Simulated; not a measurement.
# Ni3Sn, r2SCAN +U with spin-orbit coupling: a self-consistent calculation at fixed positions

Program: an electronic-structure code (development build), plane waves with its own PAW datasets. The cell matches entry 9014006 of the Crystallography Open Database, at 0.984 times its volume per atom.

## Input

Lengths are in Å, energies in eV and positions fractional. Keys for the starting density, mixing and convergence are left out.

```yaml
crystal:
  lattice:
    - [3.7173, 0.0, 0.0]
    - [0.0, 3.7173, 0.0]
    - [0.0, 0.0, 3.7173]
  atoms:
    - { symbol: Ni, position: [0.0, 0.5, 0.5], spin: 2, spin_axis: [0.53389, 0.77288, -0.34294] }
    - { symbol: Ni, position: [0.5, 0.0, 0.5], spin: 2, spin_axis: [0.53389, 0.77288, -0.34294] }
    - { symbol: Ni, position: [0.5, 0.5, 0.0], spin: 2, spin_axis: [0.53389, 0.77288, -0.34294] }
    - { symbol: Sn, position: [0.0, 0.0, 0.0] }
kpoints:
  mp_grid: { grid: [5, 5, 5], shift: [0.0, 0.0, 0.0] }
magnetization:
  noncollinear: true
  spin_orbit: true
scf:
  occupations: { method: methfessel_paxton, width: 0.0243 }
hamiltonian:
  pseudopotentials: { kind: paw_fr }
  xc: r2scan
  hubbard:
    projectors: all-electron-ortho-atomic
    sites: [{ species: Ni, l: d, u_eff: 3.02 }]
basis:
  ecutwfc: 500
```

## Result

- Free energy: -23556.1449 eV per cell, -5889.0362 eV per atom (its zero depends on the PAW datasets)
- Energy extrapolated to zero smearing: -23556.1449 eV per cell
- Valence electrons: 68
- k-points at the start of the run: 63
- Spin: spinor wavefunctions
- Total spin moment of the cell: about (0.6, 0.8, -0.4) μB

Electrons near each atom are the smooth valence density's integral over a sphere (radii in Å: Ni 1.38, Sn 1.40). The spheres may overlap, only waves up to 11 Å⁻¹ are summed, and the values aren't ionic charges. The spin moments are the program's own, under a smooth weight round each atom that overlaps its neighbours', so an atom can show some of a neighbour's spin and they needn't add up to the total.

| Atom | Electrons | Spin moment (x, y, z), μB |
|---|---|---|
| Ni 1 | 17.85 | 0.22, 0.32, -0.14 |
| Ni 2 | 17.85 | 0.22, 0.32, -0.14 |
| Ni 3 | 17.85 | 0.22, 0.32, -0.14 |
| Sn 4 | 12.52 | -0.03, -0.04, 0.02 |

Eigenvalues of the Hubbard occupation matrices (spin and orbital together):

- Ni 1 3d: 0.60 0.84 0.90 0.90 0.94 0.94 0.95 0.96 0.96 0.96
- Ni 2 3d: 0.60 0.84 0.90 0.90 0.94 0.94 0.95 0.96 0.96 0.96
- Ni 3 3d: 0.60 0.84 0.90 0.90 0.94 0.94 0.95 0.96 0.96 0.96

Long-wave Fourier components of the smooth valence density, as the integral over the cell of the density times exp(-iG·r), in electrons:

| h k l | d, Å | Re | Im |
|---|---|---|---|
| 0 0 1 | 3.717 | -5.40 | 0.00 |
| 0 1 0 | 3.717 | -5.40 | 0.00 |
| 1 0 0 | 3.717 | -5.40 | 0.00 |
| 0 1 1 | 2.628 | -5.52 | 0.00 |
| 0 1 -1 | 2.628 | -5.55 | 0.00 |
| 1 0 1 | 2.628 | -5.52 | 0.00 |
| 1 0 -1 | 2.628 | -5.55 | 0.00 |
| 1 1 0 | 2.628 | -5.52 | 0.00 |
| 1 -1 0 | 2.628 | -5.55 | 0.00 |
| 1 1 1 | 2.146 | 39.1 | 0.00 |
| 1 1 -1 | 2.146 | 39.1 | 0.00 |
| 1 -1 1 | 2.146 | 39.1 | 0.00 |
| 1 -1 -1 | 2.146 | 39.1 | 0.00 |
| 0 0 2 | 1.859 | 34.3 | 0.00 |

This state isn't known to be the ground state.
